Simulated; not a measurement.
# O6H6P2C2, a composed functional: a self-consistent calculation at fixed positions

Program: an electronic-structure code (development build), plane waves with its own PAW datasets. The cell is a known structure type with other elements put in, at an estimated volume. It was generated, and needn't be a real material.

## Input

Lengths are in Å, energies in eV and positions fractional. Keys for the starting density, mixing and convergence are left out.

```yaml
crystal:
  lattice:
    - [3.032152, 5.109732, 0.0]
    - [-2.950105, 5.109732, 0.0]
    - [0.0, 0.0, 4.834397]
  atoms:
    - { symbol: O, position: [0.6764, 0.5051, 0.25] }
    - { symbol: O, position: [0.3236, 0.4949, 0.75] }
    - { symbol: O, position: [0.8114, 0.1746, 0.25] }
    - { symbol: O, position: [0.1886, 0.8254, 0.75] }
    - { symbol: O, position: [0.0142, 0.3028, 0.25] }
    - { symbol: O, position: [0.9858, 0.6972, 0.75] }
    - { symbol: H, position: [0.25, 0.908, 0.25] }
    - { symbol: H, position: [0.75, 0.092, 0.75] }
    - { symbol: H, position: [0.8417, 0.7471, 0.25] }
    - { symbol: H, position: [0.1583, 0.2529, 0.75] }
    - { symbol: P, position: [0.5, 0.0, 0.0] }
    - { symbol: P, position: [0.5, 0.0, 0.5] }
    - { symbol: C, position: [0.8303, 0.3271, 0.25] }
    - { symbol: C, position: [0.1697, 0.6729, 0.75] }
    - { symbol: H, position: [0.4074, 0.3437, 0.25] }
    - { symbol: H, position: [0.5926, 0.6563, 0.75] }
kpoints:
  mp_grid: { grid: [4, 4, 4], shift: [0.5, 0.5, 0.0] }
magnetization:
  spin_polarized: false
scf:
  occupations: { method: fermi_dirac }
  lower_state_search: "off"
hamiltonian:
  pseudopotentials: { kind: paw }
  xc: { exchange: { rpbe: 0.72, b88: 0.28 }, correlation: lyp }
basis:
  ecutwfc: 420
```

## Result

- Free energy: -5484.0416 eV per cell, -342.7526 eV per atom (its zero depends on the PAW datasets)
- Energy extrapolated to zero smearing: -5483.8829 eV per cell
- Valence electrons: 60
- k-points at the start of the run: 24
- Spin: not polarised

Electrons near each atom are the smooth valence density's integral over a sphere (radii in Å: O 0.95, H 0.66, P 1.39, C 1.06). The spheres may overlap, only waves up to 11 Å⁻¹ are summed, and the values aren't ionic charges.

| Atom | Electrons |
|---|---|
| O 1 | 6.51 |
| O 2 | 6.51 |
| O 3 | 6.63 |
| O 4 | 6.63 |
| O 5 | 6.43 |
| O 6 | 6.43 |
| H 7 | 0.49 |
| H 8 | 0.49 |
| H 9 | 0.48 |
| H 10 | 0.48 |
| P 11 | 4.07 |
| P 12 | 4.07 |
| C 13 | 10.64 |
| C 14 | 10.64 |
| H 15 | 0.48 |
| H 16 | 0.48 |

Long-wave Fourier components of the smooth valence density, as its integral over the cell times exp(-iG·r), in electrons:

| h k l | d, Å | Re | Im |
|---|---|---|---|
| 1 0 0 | 5.181 | 5.81 | 0.00 |
| 0 1 0 | 5.145 | -5.16 | 0.00 |
| 1 1 0 | 5.110 | 7.08 | 0.00 |
| 1 0 1 | 3.535 | 20.3 | 0.00 |
| 1 0 -1 | 3.535 | -20.3 | 0.00 |
| 0 1 1 | 3.523 | -21.0 | 0.00 |
| 0 1 -1 | 3.523 | 21.0 | 0.00 |
| 1 1 1 | 3.512 | -20.1 | 0.00 |
| 1 1 -1 | 3.512 | 20.1 | 0.00 |
| 1 -1 0 | 2.991 | -9.58 | 0.00 |
| 2 1 0 | 2.970 | 9.63 | 0.00 |
| 1 2 0 | 2.950 | -10.9 | 0.00 |
| 2 0 0 | 2.590 | -3.45 | 0.00 |
| 0 2 0 | 2.572 | -3.81 | 0.00 |

This state isn't known to be the ground state.
